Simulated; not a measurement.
# Rb2I6Pt, PBE0: a self-consistent calculation at fixed positions

Program: an electronic-structure code (development build), plane waves with its own PAW datasets. The cell is a crystal's, with a point defect. It was generated, and needn't be a real material.

## Input

Lengths are in Å, energies in eV and positions fractional. Keys for the starting density, mixing and convergence are left out.

```yaml
crystal:
  lattice:
    - [0.040258, 5.723914, 5.66372]
    - [5.779421, 0.026742, 5.677236]
    - [5.817082, 5.775091, -0.010919]
  atoms:
    - { symbol: Rb, position: [0.278267, 0.205496, 0.256667] }
    - { symbol: Rb, position: [0.742567, 0.727778, 0.775556] }
    - { symbol: I, position: [0.238736, 0.202081, 0.764959] }
    - { symbol: I, position: [0.687759, 0.76082, 0.276381] }
    - { symbol: I, position: [0.800735, 0.221211, 0.240348] }
    - { symbol: Pt, position: [0.251507, 0.772175, 0.753426] }
    - { symbol: I, position: [0.2115, 0.756118, 0.255769] }
    - { symbol: I, position: [0.78951, 0.227639, 0.73342] }
    - { symbol: I, position: [0.999958, 0.94795, 0.025438] }
kpoints:
  mp_grid: { grid: [2, 2, 2], shift: [0, 0, 0] }
magnetization:
  spin_polarized: false
scf:
  occupations: { method: fermi_dirac, width: 0.1309 }
hamiltonian:
  pseudopotentials: { kind: paw }
  xc: pbe0
basis:
  ecutwfc: 420
```

## Result

The hybrid ran on the mesh above. Its free energy and density were then corrected to a 3×3×3 mesh, by adding the change that a PBE run showed between the two meshes.

- Free energy: -64162.2449 eV per cell, -7129.1383 eV per atom (its zero depends on the PAW datasets)
- Valence electrons: 138
- k-points at the start of the run: 8
- Spin: not polarised

Electrons near each atom are the smooth valence density's integral over a sphere (radii in Å: Rb 1.40, I 1.40, Pt 1.40). The spheres may overlap, only waves up to 11 Å⁻¹ are summed, and the values aren't ionic charges.

| Atom | Electrons |
|---|---|
| Rb 1 | 7.44 |
| Rb 2 | 7.43 |
| I 3 | 15.08 |
| I 4 | 15.09 |
| I 5 | 15.16 |
| Pt 6 | 16.81 |
| I 7 | 15.17 |
| I 8 | 15.09 |
| I 9 | 15.08 |

Long-wave Fourier components of the smooth valence density, as the integral over the cell of the density times exp(-iG·r), in electrons:

| h k l | d, Å | Re | Im |
|---|---|---|---|
| 0 0 1 | 6.654 | 13.6 | -1.17 |
| 1 1 1 | 6.637 | 20.3 | 4.05 |
| 0 1 0 | 6.597 | 28.2 | 6.73 |
| 1 0 0 | 6.576 | 20.4 | -2.71 |
| 0 1 1 | 5.778 | 27.4 | 2.09 |
| 1 0 1 | 5.736 | 30.2 | -2.16 |
| 1 1 0 | 5.676 | 30.9 | -10.2 |
| 1 1 2 | 4.098 | -2.80 | 1.68 |
| 1 2 1 | 4.050 | -2.19 | 6.91 |
| 1 0 -1 | 4.048 | -1.61 | -2.93 |
| 1 -1 0 | 4.043 | -2.72 | 1.19 |
| 0 1 -1 | 4.043 | -1.71 | 2.65 |
| 2 1 1 | 4.026 | 2.00 | -18.1 |
| 0 1 2 | 3.490 | -7.37 | -1.10 |

This state isn't known to be the ground state.
